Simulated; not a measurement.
# Sr4Li4Sb4, r2SCAN: a self-consistent calculation at fixed positions

Program: an electronic-structure code (development build), plane waves with its own PAW datasets. The cell is a known structure type with other elements put in, at an estimated volume, with no exact symmetry. It was generated, and needn't be a real material.

## Input

Lengths are in Å, energies in eV and positions fractional. Keys for the starting density, mixing and convergence are left out.

```yaml
crystal:
  lattice:
    - [7.98059638, 0.03571176, 0.01677238]
    - [0.02138369, 4.89019468, -0.11732798]
    - [0.0176295, -0.20596251, 8.28671215]
  atoms:
    - { symbol: Sr, position: [0.007352, 0.235073, 0.283859] }
    - { symbol: Sr, position: [0.493441, 0.752817, 0.784821] }
    - { symbol: Sr, position: [0.502082, 0.256991, 0.206239] }
    - { symbol: Sr, position: [0.002059, 0.751937, 0.708867] }
    - { symbol: Li, position: [0.33819, 0.742528, 0.424337] }
    - { symbol: Li, position: [0.161928, 0.250321, 0.919102] }
    - { symbol: Li, position: [0.841633, 0.752005, 0.076235] }
    - { symbol: Li, position: [0.670747, 0.245638, 0.574144] }
    - { symbol: Sb, position: [0.27368, 0.250605, 0.600477] }
    - { symbol: Sb, position: [0.221154, 0.768151, 0.086087] }
    - { symbol: Sb, position: [0.780991, 0.25216, 0.900444] }
    - { symbol: Sb, position: [0.717849, 0.751221, 0.402997] }
kpoints:
  mp_grid: { grid: [3, 4, 2], shift: [0.0, 0.0, 0.5] }
magnetization:
  spin_polarized: false
scf:
  occupations: { method: fermi_dirac }
  lower_state_search: "off"
hamiltonian:
  pseudopotentials: { kind: paw }
  xc: r2scan
basis:
  ecutwfc: 500
```

## Result

- Free energy: -41050.9261 eV per cell, -3420.9105 eV per atom (its zero depends on the PAW datasets)
- Energy extrapolated to zero smearing: -41050.9258 eV per cell
- Valence electrons: 112
- k-points at the start of the run: 12
- Spin: not polarised

Electrons near each atom are the smooth valence density's integral over a sphere (radii in Å: Sr 1.40, Li 1.40, Sb 1.40). The spheres may overlap, only waves up to 11 Å⁻¹ are summed, and the values aren't ionic charges.

| Atom | Electrons |
|---|---|
| Sr 1 | 8.02 |
| Sr 2 | 8.02 |
| Sr 3 | 8.01 |
| Sr 4 | 8.02 |
| Li 5 | 2.62 |
| Li 6 | 2.69 |
| Li 7 | 2.64 |
| Li 8 | 2.65 |
| Sb 9 | 13.26 |
| Sb 10 | 13.27 |
| Sb 11 | 13.25 |
| Sb 12 | 13.25 |

Long-wave Fourier components of the smooth valence density, as the integral over the cell of the density times exp(-iG·r), in electrons:

| h k l | d, Å | Re | Im |
|---|---|---|---|
| 0 0 1 | 8.279 | 0.71 | 1.32 |
| 1 0 0 | 7.980 | 0.53 | -0.85 |
| 1 0 1 | 5.759 | 5.98 | -0.16 |
| 1 0 -1 | 5.733 | 3.93 | -1.22 |
| 0 1 0 | 4.886 | 1.82 | -0.04 |
| 0 1 -1 | 4.301 | -4.34 | 0.65 |
| 1 1 0 | 4.184 | 1.17 | -1.96 |
| 1 -1 0 | 4.150 | 0.97 | -0.38 |
| 0 0 2 | 4.140 | -1.14 | -0.46 |
| 0 1 1 | 4.120 | 6.01 | -1.15 |
| 2 0 0 | 3.990 | -20.8 | -1.05 |
| 1 1 -1 | 3.795 | 28.9 | -0.70 |
| 1 -1 1 | 3.777 | -28.9 | -3.89 |
| 1 0 2 | 3.682 | -32.2 | -0.87 |

This state isn't known to be the ground state.
